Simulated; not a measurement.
# F6Br2O, r2SCAN: a self-consistent calculation at fixed positions

Program: an electronic-structure code (development build), plane waves with its own PAW datasets. The cell is a crystal's, with a point defect. It was generated, and needn't be a real material.

## Input

Lengths are in Å, energies in eV and positions fractional. Keys for the starting density, mixing and convergence are left out.

```yaml
crystal:
  lattice:
    - [2.765328, 3.823504, -0.021555]
    - [2.780053, -3.834217, 0.029043]
    - [-0.009332, 0.04588, -6.964033]
  atoms:
    - { symbol: F, position: [0.087483, 0.86098, 0.036395] }
    - { symbol: F, position: [0.88335, 0.10893, 0.536031] }
    - { symbol: F, position: [0.56717, 0.455162, 0.777695] }
    - { symbol: F, position: [0.452978, 0.569985, 0.27442] }
    - { symbol: F, position: [0.222919, 0.752893, 0.687414] }
    - { symbol: F, position: [0.753881, 0.249046, 0.193632] }
    - { symbol: Br, position: [0.339218, 0.653758, 0.926502] }
    - { symbol: Br, position: [0.642396, 0.336259, 0.418909] }
    - { symbol: O, position: [0.121898, 0.883228, 0.391691] }
kpoints:
  mp_grid: { grid: [4, 4, 3], shift: [0.0, 0.0, 0.5] }
magnetization:
  spin_polarized: false
scf:
  occupations: { method: cold, width: 0.2639 }
  lower_state_search: "off"
hamiltonian:
  pseudopotentials: { kind: paw }
  xc: r2scan
basis:
  ecutwfc: 500
```

## Result

- Free energy: -10994.8917 eV per cell, -1221.6546 eV per atom (its zero depends on the PAW datasets)
- Energy extrapolated to zero smearing: -10994.8818 eV per cell
- Valence electrons: 62
- k-points at the start of the run: 26
- Spin: not polarised

Electrons near each atom are the smooth valence density's integral over a sphere (radii in Å: F 0.96, Br 1.40, O 0.95). The spheres may overlap, only waves up to 11 Å⁻¹ are summed, and the values aren't ionic charges.

| Atom | Electrons |
|---|---|
| F 1 | 6.63 |
| F 2 | 6.57 |
| F 3 | 6.66 |
| F 4 | 6.64 |
| F 5 | 6.60 |
| F 6 | 6.68 |
| Br 7 | 6.31 |
| Br 8 | 6.43 |
| O 9 | 5.14 |

Long-wave Fourier components of the smooth valence density, as its integral over the cell times exp(-iG·r), in electrons:

| h k l | d, Å | Re | Im |
|---|---|---|---|
| 0 0 1 | 6.964 | -4.28 | -3.84 |
| 0 1 0 | 4.500 | -3.38 | 5.24 |
| 1 0 0 | 4.483 | -1.60 | -2.24 |
| 1 -1 0 | 3.829 | -3.24 | -5.76 |
| 0 1 -1 | 3.796 | 1.76 | 8.25 |
| 1 0 1 | 3.779 | 3.51 | -5.52 |
| 0 1 1 | 3.762 | -9.62 | 3.39 |
| 1 0 -1 | 3.760 | -7.95 | -3.27 |
| 0 0 2 | 3.482 | -4.36 | 0.74 |
| 1 -1 1 | 3.374 | 0.37 | -3.12 |
| 1 -1 -1 | 3.336 | -0.59 | -3.10 |
| 1 1 0 | 2.773 | 38.2 | 1.31 |
| 0 1 -2 | 2.767 | 16.8 | 6.29 |
| 1 0 2 | 2.757 | 17.4 | -7.71 |

This state isn't known to be the ground state.
